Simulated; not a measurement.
# Ag2Te4Ga2, PBEsol: a self-consistent calculation at fixed positions

Program: an electronic-structure code (development build), plane waves with its own PAW datasets. The cell is a known structure type with other elements put in, at an estimated volume, with no exact symmetry. It was generated, and needn't be a real material.

## Input

Lengths are in Å, energies in eV and positions fractional. Keys for the starting density, mixing and convergence are left out.

```yaml
crystal:
  lattice:
    - [-0.01647483, 5.90760627, -0.00553238]
    - [5.93384662, -0.01647483, -0.01523576]
    - [2.97382252, 2.95106259, -5.8736632]
  atoms:
    - { symbol: Ag, position: [0.999045, 0.969708, 0.997929] }
    - { symbol: Ag, position: [0.739787, 0.239121, 0.497424] }
    - { symbol: Te, position: [0.435407, 0.439702, 0.70253] }
    - { symbol: Te, position: [0.637448, 0.154775, 0.221799] }
    - { symbol: Te, position: [0.886186, 0.922392, 0.718026] }
    - { symbol: Te, position: [0.138564, 0.662579, 0.232374] }
    - { symbol: Ga, position: [0.45426, 0.461266, 0.036229] }
    - { symbol: Ga, position: [0.274694, 0.804861, 0.479629] }
kpoints:
  mp_grid: { grid: [4, 4, 3], shift: [0.5, 0.0, 0.5] }
magnetization:
  spin_polarized: false
scf:
  occupations: { method: cold, width: 0.0792 }
  lower_state_search: "off"
hamiltonian:
  pseudopotentials: { kind: paw }
  xc: pbesol
basis:
  ecutwfc: 420
```

## Result

- Free energy: -50135.7976 eV per cell, -6266.9747 eV per atom (its zero depends on the PAW datasets)
- Energy extrapolated to zero smearing: -50135.7976 eV per cell
- Valence electrons: 128
- k-points at the start of the run: 24
- Spin: not polarised

Electrons near each atom are the smooth valence density's integral over a sphere (radii in Å: Ag 1.40, Te 1.40, Ga 1.40). The spheres may overlap, only waves up to 11 Å⁻¹ are summed, and the values aren't ionic charges.

| Atom | Electrons |
|---|---|
| Ag 1 | 18.43 |
| Ag 2 | 18.55 |
| Te 3 | 14.34 |
| Te 4 | 14.44 |
| Te 5 | 14.44 |
| Te 6 | 14.42 |
| Ga 7 | 12.32 |
| Ga 8 | 12.28 |

Long-wave Fourier components of the smooth valence density, as the integral over the cell of the density times exp(-iG·r), in electrons:

| h k l | d, Å | Re | Im |
|---|---|---|---|
| 0 0 1 | 5.863 | -3.03 | -4.58 |
| 0 1 1 | 5.306 | 1.95 | 7.35 |
| 0 1 0 | 5.284 | 10.1 | -3.72 |
| 1 0 1 | 5.280 | 4.18 | -6.87 |
| 1 0 0 | 5.272 | 0.67 | 5.55 |
| 1 -1 0 | 4.198 | -0.15 | -4.32 |
| 1 1 1 | 4.175 | 1.32 | 11.8 |
| 1 -1 -1 | 3.417 | 43.4 | -41.1 |
| 1 -1 1 | 3.410 | 32.6 | 38.5 |
| 1 1 2 | 3.409 | 44.2 | -37.7 |
| 1 1 0 | 3.393 | 60.7 | 41.5 |
| 0 1 2 | 3.272 | 4.20 | 0.07 |
| 1 0 2 | 3.263 | 5.55 | 6.52 |
| 1 0 -1 | 3.257 | 11.9 | -7.31 |

This state isn't known to be the ground state.
